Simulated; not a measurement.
# Ga8N7C, PBE: a self-consistent calculation at fixed positions

Program: an electronic-structure code (development build), plane waves with its own PAW datasets. The cell is a crystal's, with a point defect. It was generated, and needn't be a real material.

## Input

Lengths are in Å, energies in eV and positions fractional. Keys for the starting density, mixing and convergence are left out.

```yaml
crystal:
  lattice:
    - [0.0, 4.53840137, 4.53840137]
    - [4.53840137, 0.0, 4.53840137]
    - [4.53840137, 4.53840137, 0.0]
  atoms:
    - { symbol: Ga, position: [0.0, 0.0, 0.0] }
    - { symbol: Ga, position: [0.0, 0.0, 0.5] }
    - { symbol: Ga, position: [0.0, 0.5, 0.0] }
    - { symbol: Ga, position: [0.0, 0.5, 0.5] }
    - { symbol: Ga, position: [0.5, 0.0, 0.0] }
    - { symbol: Ga, position: [0.5, 0.0, 0.5] }
    - { symbol: Ga, position: [0.5, 0.5, 0.0] }
    - { symbol: Ga, position: [0.5, 0.5, 0.5] }
    - { symbol: "N", position: [0.125, 0.125, 0.125] }
    - { symbol: "N", position: [0.125, 0.125, 0.625] }
    - { symbol: "N", position: [0.125, 0.625, 0.125] }
    - { symbol: "N", position: [0.125, 0.625, 0.625] }
    - { symbol: "N", position: [0.625, 0.125, 0.125] }
    - { symbol: "N", position: [0.625, 0.125, 0.625] }
    - { symbol: "N", position: [0.625, 0.625, 0.125] }
    - { symbol: C, position: [0.625, 0.625, 0.625], spin: 1.0 }
kpoints:
  mp_grid: { grid: [4, 4, 4], shift: [0.0, 0.0, 0.0] }
magnetization:
  spin_polarized: true
scf:
  occupations: { method: gaussian, width: 0.0565 }
hamiltonian:
  pseudopotentials: { kind: paw }
  xc: pbe
basis:
  ecutwfc: 420
```

## Result

- Free energy: -33206.8948 eV per cell, -2075.4309 eV per atom (its zero depends on the PAW datasets)
- Energy extrapolated to zero smearing: -33206.8918 eV per cell
- Valence electrons: 143
- k-points at the start of the run: 8
- Spin: collinear, with every site's spin moment under 0.01 μB

Electrons near each atom are the smooth valence density's integral over a sphere (radii in Å: Ga 1.40, N 1.02, C 1.06). The spheres may overlap, only waves up to 11 Å⁻¹ are summed, and the values aren't ionic charges.

| Atom | Electrons |
|---|---|
| Ga 1 | 12.85 |
| Ga 2 | 12.85 |
| Ga 3 | 12.85 |
| Ga 4 | 12.90 |
| Ga 5 | 12.85 |
| Ga 6 | 12.90 |
| Ga 7 | 12.90 |
| Ga 8 | 12.90 |
| N 9 | 4.97 |
| N 10 | 4.96 |
| N 11 | 4.96 |
| N 12 | 4.96 |
| N 13 | 4.96 |
| N 14 | 4.96 |
| N 15 | 4.96 |
| C 16 | 3.91 |

Long-wave Fourier components of the smooth valence density, as its integral over the cell times exp(-iG·r), in electrons:

| h k l | d, Å | Re | Im |
|---|---|---|---|
| 0 0 1 | 5.240 | 0.67 | -0.67 |
| 0 1 0 | 5.240 | 0.67 | -0.67 |
| 1 0 0 | 5.240 | 0.67 | -0.67 |
| 1 1 1 | 5.240 | -0.67 | -0.67 |
| 0 1 1 | 4.538 | 0.00 | 0.95 |
| 1 0 1 | 4.538 | 0.00 | 0.95 |
| 1 1 0 | 4.538 | 0.00 | 0.95 |
| 1 2 1 | 3.209 | 1.00 | 0.00 |
| 2 1 1 | 3.209 | 1.00 | 0.00 |
| 0 1 -1 | 3.209 | -1.00 | 0.00 |
| 1 0 -1 | 3.209 | -1.00 | 0.00 |
| 1 1 2 | 3.209 | 1.00 | 0.00 |
| 1 -1 0 | 3.209 | -1.00 | 0.00 |
| 0 1 2 | 2.737 | -0.71 | -0.71 |

This state isn't known to be the ground state.
